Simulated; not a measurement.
# As2Zn2Na2, r2SCAN: a self-consistent calculation at fixed positions

Program: an electronic-structure code (development build), plane waves with its own PAW datasets. The cell is a known structure type with other elements put in, then strained and with its atoms displaced. It was generated, and needn't be a real material.

## Input

Lengths are in Å, energies in eV and positions fractional. Keys for the starting density, mixing and convergence are left out.

```yaml
crystal:
  lattice:
    - [4.372133, 0.006866, 0.014049]
    - [0.006866, 4.381465, 0.032981]
    - [0.022679, 0.053239, 6.999727]
  atoms:
    - { symbol: As, position: [0.260361, 0.277157, 0.232567] }
    - { symbol: As, position: [0.74335, 0.722219, 0.779849] }
    - { symbol: Zn, position: [0.770112, 0.239341, 0.994951] }
    - { symbol: Zn, position: [0.252621, 0.776294, 0.981584] }
    - { symbol: Na, position: [0.229452, 0.256323, 0.618477] }
    - { symbol: Na, position: [0.740771, 0.734932, 0.377213] }
kpoints:
  mp_grid: { grid: [4, 4, 3], shift: [0.0, 0.5, 0.5] }
magnetization:
  spin_polarized: false
scf:
  occupations: { method: fermi_dirac }
  lower_state_search: "off"
hamiltonian:
  pseudopotentials: { kind: paw }
  xc: r2scan
basis:
  ecutwfc: 500
```

## Result

- Free energy: -19360.3292 eV per cell, -3226.7215 eV per atom (its zero depends on the PAW datasets)
- Energy extrapolated to zero smearing: -19360.3287 eV per cell
- Valence electrons: 72
- k-points at the start of the run: 24
- Spin: not polarised

Electrons near each atom are the smooth valence density's integral over a sphere (radii in Å: As 1.40, Zn 1.40, Na 1.40). The spheres may overlap, only waves up to 11 Å⁻¹ are summed, and the values aren't ionic charges.

| Atom | Electrons |
|---|---|
| As 1 | 14.01 |
| As 2 | 14.12 |
| Zn 3 | 11.08 |
| Zn 4 | 11.08 |
| Na 5 | 8.26 |
| Na 6 | 8.23 |

Long-wave Fourier components of the smooth valence density, as the integral over the cell of the density times exp(-iG·r), in electrons:

| h k l | d, Å | Re | Im |
|---|---|---|---|
| 0 0 1 | 6.999 | 14.1 | 1.24 |
| 0 1 0 | 4.381 | -2.95 | -0.15 |
| 1 0 0 | 4.372 | 0.31 | -0.01 |
| 0 1 1 | 3.739 | -11.1 | 1.31 |
| 1 0 1 | 3.719 | -11.6 | 2.17 |
| 1 0 -1 | 3.697 | 12.5 | -0.25 |
| 0 1 -1 | 3.689 | 15.5 | 0.39 |
| 0 0 2 | 3.499 | -2.55 | 4.34 |
| 1 1 0 | 3.099 | -16.5 | -3.51 |
| 1 -1 0 | 3.090 | 16.9 | 0.98 |
| 1 1 1 | 2.850 | 27.0 | 0.37 |
| 1 -1 -1 | 2.833 | -24.0 | 1.11 |
| 1 -1 1 | 2.820 | -21.1 | -1.89 |
| 1 1 -1 | 2.818 | 18.5 | -2.28 |

This state isn't known to be the ground state.
